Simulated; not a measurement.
# Se4TiZr, ωPBEh: a self-consistent calculation at fixed positions

Program: an electronic-structure code (development build), plane waves with its own PAW datasets. The cell matches entry 1523424 of the Crystallography Open Database, at 0.978 times its volume per atom.

## Input

Lengths are in Å, energies in eV and positions fractional. Keys for the starting density, mixing and convergence are left out.

```yaml
crystal:
  lattice:
    - [6.055807, 0.0, 0.0]
    - [0.0, 3.642419, 0.0]
    - [0.0, 0.0, 6.155082]
  atoms:
    - { symbol: Se, position: [0.25, 0.0, 0.33] }
    - { symbol: Se, position: [0.75, 0.0, 0.67] }
    - { symbol: Ti, position: [0.0, 0.0, 0.0] }
    - { symbol: Se, position: [0.25, 0.5, 0.83] }
    - { symbol: Se, position: [0.75, 0.5, 0.17] }
    - { symbol: Zr, position: [0.0, 0.5, 0.5] }
kpoints:
  mp_grid: { grid: [2, 3, 2], shift: [0, 0, 0] }
magnetization:
  spin_polarized: false
scf:
  occupations: { method: methfessel_paxton, width: 0.0181 }
hamiltonian:
  pseudopotentials: { kind: paw }
  xc: wpbeh
basis:
  ecutwfc: 420
```

## Result

The hybrid ran on the mesh above. Its free energy and density were then corrected to a 3×5×3 mesh, by adding the change that a PBE run showed between the two meshes.

- Free energy: -28573.2694 eV per cell, -4762.2116 eV per atom (its zero depends on the PAW datasets)
- Valence electrons: 88
- k-points at the start of the run: 8
- Spin: not polarised

Electrons near each atom are the smooth valence density's integral over a sphere (radii in Å: Se 1.40, Ti 1.40, Zr 1.40). The spheres may overlap, only waves up to 11 Å⁻¹ are summed, and the values aren't ionic charges.

| Atom | Electrons |
|---|---|
| Se 1 | 15.24 |
| Se 2 | 15.24 |
| Ti 3 | 10.85 |
| Se 4 | 15.18 |
| Se 5 | 15.18 |
| Zr 6 | 10.22 |

Long-wave Fourier components of the smooth valence density, as its integral over the cell times exp(-iG·r), in electrons:

| h k l | d, Å | Re | Im |
|---|---|---|---|
| 0 0 1 | 6.155 | 0.52 | 0.00 |
| 1 0 0 | 6.056 | 19.9 | 0.00 |
| 1 0 1 | 4.317 | 0.81 | 0.00 |
| 1 0 -1 | 4.317 | 0.89 | 0.00 |
| 0 1 0 | 3.642 | 1.07 | 0.00 |
| 0 1 1 | 3.135 | -8.12 | 0.00 |
| 0 1 -1 | 3.135 | -8.12 | 0.00 |
| 1 1 0 | 3.121 | 1.27 | 0.00 |
| 1 -1 0 | 3.121 | 1.27 | 0.00 |
| 0 0 2 | 3.078 | -10.5 | 0.00 |
| 2 0 0 | 3.028 | -30.8 | 0.00 |
| 1 1 1 | 2.784 | -24.4 | 0.00 |
| 1 1 -1 | 2.784 | 48.3 | 0.00 |
| 1 -1 1 | 2.784 | -24.4 | 0.00 |

This state isn't known to be the ground state.
